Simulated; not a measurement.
# Gd4Sn2S9, PBE: a self-consistent calculation at fixed positions

Program: an electronic-structure code (development build), plane waves with its own PAW datasets. The cell is a crystal's, with a point defect. It was generated, and needn't be a real material.

## Input

Lengths are in Å, energies in eV and positions fractional. Keys for the starting density, mixing and convergence are left out.

```yaml
crystal:
  lattice:
    - [7.867201, -0.028781, 0.084079]
    - [-0.04202, 10.849418, -0.074808]
    - [0.041552, -0.025323, 3.906536]
  atoms:
    - { symbol: Gd, position: [0.460176, 0.165078, 0.505554] }
    - { symbol: Gd, position: [0.534162, 0.831021, 0.51171] }
    - { symbol: Gd, position: [0.960361, 0.328476, 0.497271] }
    - { symbol: Gd, position: [0.034045, 0.669586, 0.503408] }
    - { symbol: Sn, position: [0.995713, 0.002882, 0.983008] }
    - { symbol: Sn, position: [0.500955, 0.502288, 0.005351] }
    - { symbol: S, position: [0.815898, 0.088009, 0.501096] }
    - { symbol: S, position: [0.174906, 0.910916, 0.486309] }
    - { symbol: S, position: [0.3254, 0.413104, 0.51979] }
    - { symbol: S, position: [0.666219, 0.589312, 0.510448] }
    - { symbol: S, position: [0.162761, 0.194664, 0.994716] }
    - { symbol: S, position: [0.829802, 0.802776, 0.996674] }
    - { symbol: S, position: [0.668895, 0.309834, 0.00217] }
    - { symbol: S, position: [0.322785, 0.692194, 0.010831] }
    - { symbol: S, position: [0.495741, 0.997015, 0.0201] }
kpoints:
  mp_grid: { grid: [3, 2, 5], shift: [0.5, 0.5, 0.0] }
magnetization:
  spin_polarized: false
scf:
  occupations: { method: gaussian, width: 0.154 }
  lower_state_search: "off"
hamiltonian:
  pseudopotentials: { kind: paw }
  xc: pbe
basis:
  ecutwfc: 420
```

## Result

- Free energy: -57485.9467 eV per cell, -3832.3964 eV per atom (its zero depends on the PAW datasets)
- Energy extrapolated to zero smearing: -57485.3033 eV per cell
- Valence electrons: 154
- k-points at the start of the run: 15
- Spin: not polarised

Electrons near each atom are the smooth valence density's integral over a sphere (radii in Å: Gd 1.40, Sn 1.40, S 1.32). The spheres may overlap, only waves up to 11 Å⁻¹ are summed, and the values aren't ionic charges.

| Atom | Electrons |
|---|---|
| Gd 1 | 15.82 |
| Gd 2 | 15.83 |
| Gd 3 | 15.78 |
| Gd 4 | 15.78 |
| Sn 5 | 12.28 |
| Sn 6 | 12.34 |
| S 7 | 5.36 |
| S 8 | 5.34 |
| S 9 | 5.36 |
| S 10 | 5.40 |
| S 11 | 5.38 |
| S 12 | 5.35 |
| S 13 | 5.36 |
| S 14 | 5.36 |
| S 15 | 5.46 |

Long-wave Fourier components of the smooth valence density, as its integral over the cell times exp(-iG·r), in electrons:

| h k l | d, Å | Re | Im |
|---|---|---|---|
| 0 1 0 | 10.848 | 6.09 | 0.33 |
| 1 0 0 | 7.866 | -5.67 | 0.24 |
| 1 -1 0 | 6.390 | 0.47 | 0.53 |
| 1 1 0 | 6.346 | 1.12 | -0.92 |
| 0 2 0 | 5.424 | -9.37 | -1.16 |
| 1 -2 0 | 4.481 | 0.79 | 0.12 |
| 1 2 0 | 4.450 | -12.9 | -0.27 |
| 2 0 0 | 3.933 | 51.8 | 1.32 |
| 0 0 1 | 3.906 | -27.5 | 1.99 |
| 2 -1 0 | 3.706 | -9.82 | 0.45 |
| 0 1 -1 | 3.690 | 3.20 | -0.91 |
| 2 1 0 | 3.689 | 17.7 | 1.46 |
| 0 1 1 | 3.659 | 2.60 | 0.79 |
| 0 3 0 | 3.616 | 3.81 | -0.65 |

This state isn't known to be the ground state.
